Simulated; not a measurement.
# Si2Lu2Ru2, r2SCAN with spin-orbit coupling: a self-consistent calculation at fixed positions

Program: an electronic-structure code (development build), plane waves with its own PAW datasets. The cell is a known structure type with other elements put in, then strained and with its atoms displaced. It was generated, and needn't be a real material.

## Input

Lengths are in Å, energies in eV and positions fractional. Keys for the starting density, mixing and convergence are left out.

```yaml
crystal:
  lattice:
    - [3.923648, 0.008031, -0.007579]
    - [0.008031, 3.921845, -0.001169]
    - [-0.012739, -0.001964, 6.581409]
  atoms:
    - { symbol: Si, position: [0.279012, 0.22146, 0.192125] }
    - { symbol: Si, position: [0.732908, 0.75804, 0.847513] }
    - { symbol: Lu, position: [0.234527, 0.219102, 0.690799] }
    - { symbol: Lu, position: [0.723147, 0.734589, 0.32222] }
    - { symbol: Ru, position: [0.725946, 0.210287, 0.99687], spin: 2, spin_axis: [-0.00194, -0.0003, 1.0] }
    - { symbol: Ru, position: [0.208724, 0.798598, 0.991783], spin: 2, spin_axis: [-0.00194, -0.0003, 1.0] }
kpoints:
  mp_grid: { grid: [5, 5, 3], shift: [0.5, 0.0, 0.5] }
magnetization:
  noncollinear: true
  spin_orbit: true
scf:
  occupations: { method: fermi_dirac }
hamiltonian:
  pseudopotentials: { kind: paw_fr }
  xc: r2scan
basis:
  ecutwfc: 500
```

## Result

- Free energy: -42485.3466 eV per cell, -7080.8911 eV per atom (its zero depends on the PAW datasets)
- Energy extrapolated to zero smearing: -42485.2940 eV per cell
- Valence electrons: 90
- k-points at the start of the run: 75
- Spin: spinor wavefunctions, with every site's spin moment under 0.01 μB

Electrons near each atom are the smooth valence density's integral over a sphere (radii in Å: Si 1.40, Lu 1.40, Ru 1.40). The spheres may overlap, only waves up to 11 Å⁻¹ are summed, and the values aren't ionic charges.

| Atom | Electrons |
|---|---|
| Si 1 | 4.39 |
| Si 2 | 5.12 |
| Lu 3 | 23.07 |
| Lu 4 | 22.98 |
| Ru 5 | 16.21 |
| Ru 6 | 16.23 |

Long-wave Fourier components of the smooth valence density, as its integral over the cell times exp(-iG·r), in electrons:

| h k l | d, Å | Re | Im |
|---|---|---|---|
| 0 0 1 | 6.581 | 13.4 | 1.42 |
| 1 0 0 | 3.924 | -0.74 | 0.06 |
| 0 1 0 | 3.922 | 8.92 | 0.11 |
| 1 0 -1 | 3.376 | -29.3 | -5.35 |
| 0 1 -1 | 3.370 | -24.6 | -6.21 |
| 0 1 1 | 3.368 | 35.8 | 3.67 |
| 1 0 1 | 3.364 | 32.6 | 4.00 |
| 0 0 2 | 3.291 | -5.19 | 3.95 |
| 1 1 0 | 2.780 | -15.9 | -5.87 |
| 1 -1 0 | 2.768 | 17.7 | -4.58 |
| 1 1 -1 | 2.563 | 26.8 | 6.00 |
| 1 1 1 | 2.558 | 27.6 | 6.48 |
| 1 -1 -1 | 2.554 | -29.2 | -3.55 |
| 1 -1 1 | 2.550 | -24.6 | -3.67 |

This state isn't known to be the ground state.
